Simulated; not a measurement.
# Sn3GaSrSb2O6, a composed functional: a self-consistent calculation at fixed positions

Program: an electronic-structure code (development build), plane waves with its own PAW datasets. The cell is a stack of two films. It was generated, and needn't be a real material.

## Input

Lengths are in Å, energies in eV and positions fractional. Keys for the starting density, mixing and convergence are left out.

```yaml
crystal:
  lattice:
    - [5.541702, 0.115189, 0.081841]
    - [0.114182, 5.290719, 0.091503]
    - [0.159139, 0.179496, 10.344538]
  atoms:
    - { symbol: Sn, position: [0.254766, 0.593941, 0.134007] }
    - { symbol: Sn, position: [0.825446, 0.126362, 0.138437] }
    - { symbol: Sn, position: [0.747627, 0.670012, 0.373852] }
    - { symbol: Ga, position: [0.310627, 0.114635, 0.382141] }
    - { symbol: Sr, position: [0.135025, 0.508364, 0.878603] }
    - { symbol: Sb, position: [0.606814, 0.520675, 0.616982] }
    - { symbol: Sb, position: [0.646699, 0.086458, 0.740098] }
    - { symbol: O, position: [0.448232, 0.766513, 0.746757] }
    - { symbol: O, position: [0.394331, 0.254113, 0.644418] }
    - { symbol: O, position: [0.484008, 0.179137, 0.896781] }
    - { symbol: O, position: [0.806455, 0.416371, 0.721047] }
    - { symbol: O, position: [0.790488, 0.85029, 0.626672] }
    - { symbol: O, position: [0.80896, 0.947665, 0.895661] }
kpoints:
  mp_grid: { grid: [3, 4, 2], shift: [0.5, 0.0, 0.5] }
magnetization:
  spin_polarized: false
scf:
  occupations: { method: fermi_dirac }
  lower_state_search: "off"
hamiltonian:
  pseudopotentials: { kind: paw }
  xc: { exchange: r2scan, correlation: pbesol }
basis:
  ecutwfc: 500
```

## Result

- Free energy: -41925.7851 eV per cell, -3225.0604 eV per atom (its zero depends on the PAW datasets)
- Energy extrapolated to zero smearing: -41925.6944 eV per cell
- Valence electrons: 131
- k-points at the start of the run: 12
- Spin: not polarised

Electrons near each atom are the smooth valence density's integral over a sphere (radii in Å: Sn 1.40, Ga 1.40, Sr 1.40, Sb 1.40, O 0.95). The spheres may overlap, only waves up to 11 Å⁻¹ are summed, and the values aren't ionic charges.

| Atom | Electrons |
|---|---|
| Sn 1 | 12.03 |
| Sn 2 | 11.89 |
| Sn 3 | 12.05 |
| Ga 4 | 11.48 |
| Sr 5 | 8.02 |
| Sb 6 | 14.71 |
| Sb 7 | 14.33 |
| O 8 | 5.76 |
| O 9 | 5.87 |
| O 10 | 5.68 |
| O 11 | 6.11 |
| O 12 | 5.83 |
| O 13 | 5.60 |

Long-wave Fourier components of the smooth valence density, as its integral over the cell times exp(-iG·r), in electrons:

| h k l | d, Å | Re | Im |
|---|---|---|---|
| 0 0 1 | 10.337 | -5.37 | 19.9 |
| 1 0 0 | 5.536 | -21.5 | 21.4 |
| 0 1 0 | 5.285 | -0.79 | -4.81 |
| 0 0 2 | 5.168 | -21.9 | -8.29 |
| 1 0 1 | 4.940 | -2.08 | -28.6 |
| 1 0 -1 | 4.822 | 32.6 | 8.55 |
| 0 1 1 | 4.771 | 9.51 | -5.43 |
| 0 1 -1 | 4.643 | -1.25 | -4.10 |
| 1 1 0 | 3.905 | -6.95 | 16.4 |
| 1 0 2 | 3.834 | 17.3 | -6.43 |
| 0 1 2 | 3.759 | -5.56 | 15.6 |
| 1 -1 0 | 3.746 | 2.65 | 4.15 |
| 1 0 -2 | 3.724 | -1.96 | -13.4 |
| 1 1 1 | 3.709 | 7.43 | 22.9 |

This state isn't known to be the ground state.
